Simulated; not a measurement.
# Hg2Yb2, ωPBEh: a self-consistent calculation at fixed positions

Program: an electronic-structure code (development build), plane waves with its own PAW datasets. The cell is strained, with displaced atoms. It was generated, and needn't be a real material.

## Input

Lengths are in Å, energies in eV and positions fractional. Keys for the starting density, mixing and convergence are left out.

```yaml
crystal:
  lattice:
    - [3.636767, -0.031017, -3.693772]
    - [-0.017684, 3.658273, 0.013333]
    - [3.664768, -0.004351, 3.721773]
  atoms:
    - { symbol: Hg, position: [0.014472, 0.004114, 0.9925] }
    - { symbol: Hg, position: [0.430669, 0.955246, 0.537704] }
    - { symbol: Yb, position: [0.939302, 0.603681, 0.508827], spin: 1.0 }
    - { symbol: Yb, position: [0.546097, 0.480018, 0.952202], spin: 1.0 }
kpoints:
  mp_grid: { grid: [2, 3, 2], shift: [0, 0, 0] }
magnetization:
  spin_polarized: true
scf:
  occupations: { method: fermi_dirac }
hamiltonian:
  pseudopotentials: { kind: paw }
  xc: wpbeh
basis:
  ecutwfc: 420
```

## Result

The hybrid ran on the mesh above. Its free energy and density were then corrected to a 4×5×4 mesh, by adding the change that a PBE run showed between the two meshes.

- Free energy: -55181.0840 eV per cell, -13795.2710 eV per atom (its zero depends on the PAW datasets)
- Valence electrons: 88
- k-points at the start of the run: 8
- Spin: collinear, with every site's spin moment under 0.01 μB

Electrons near each atom are the smooth valence density's integral over a sphere (radii in Å: Hg 1.40, Yb 1.40). The spheres may overlap, only waves up to 11 Å⁻¹ are summed, and the values aren't ionic charges.

| Atom | Electrons |
|---|---|
| Hg 1 | 18.70 |
| Hg 2 | 18.74 |
| Yb 3 | 22.19 |
| Yb 4 | 22.19 |

Long-wave Fourier components of the smooth valence density, as the integral over the cell of the density times exp(-iG·r), in electrons:

| h k l | d, Å | Re | Im |
|---|---|---|---|
| 0 0 1 | 5.223 | -0.45 | 12.1 |
| 1 0 0 | 5.183 | 0.89 | 4.95 |
| 1 0 -1 | 3.708 | -6.12 | 9.56 |
| 0 1 0 | 3.658 | -4.36 | 12.5 |
| 1 0 1 | 3.651 | -7.01 | -3.83 |
| 1 -1 0 | 3.006 | 6.79 | -23.5 |
| 0 1 -1 | 2.999 | -0.96 | -13.5 |
| 0 1 1 | 2.994 | -2.48 | -17.8 |
| 1 1 0 | 2.972 | 3.36 | -7.80 |
| 1 -1 -1 | 2.614 | 39.4 | 6.42 |
| 0 0 2 | 2.611 | 48.0 | 2.90 |
| 1 -1 1 | 2.597 | 45.1 | 9.66 |
| 1 1 -1 | 2.595 | 45.2 | -2.84 |
| 2 0 0 | 2.591 | 41.1 | 8.50 |

This state isn't known to be the ground state.
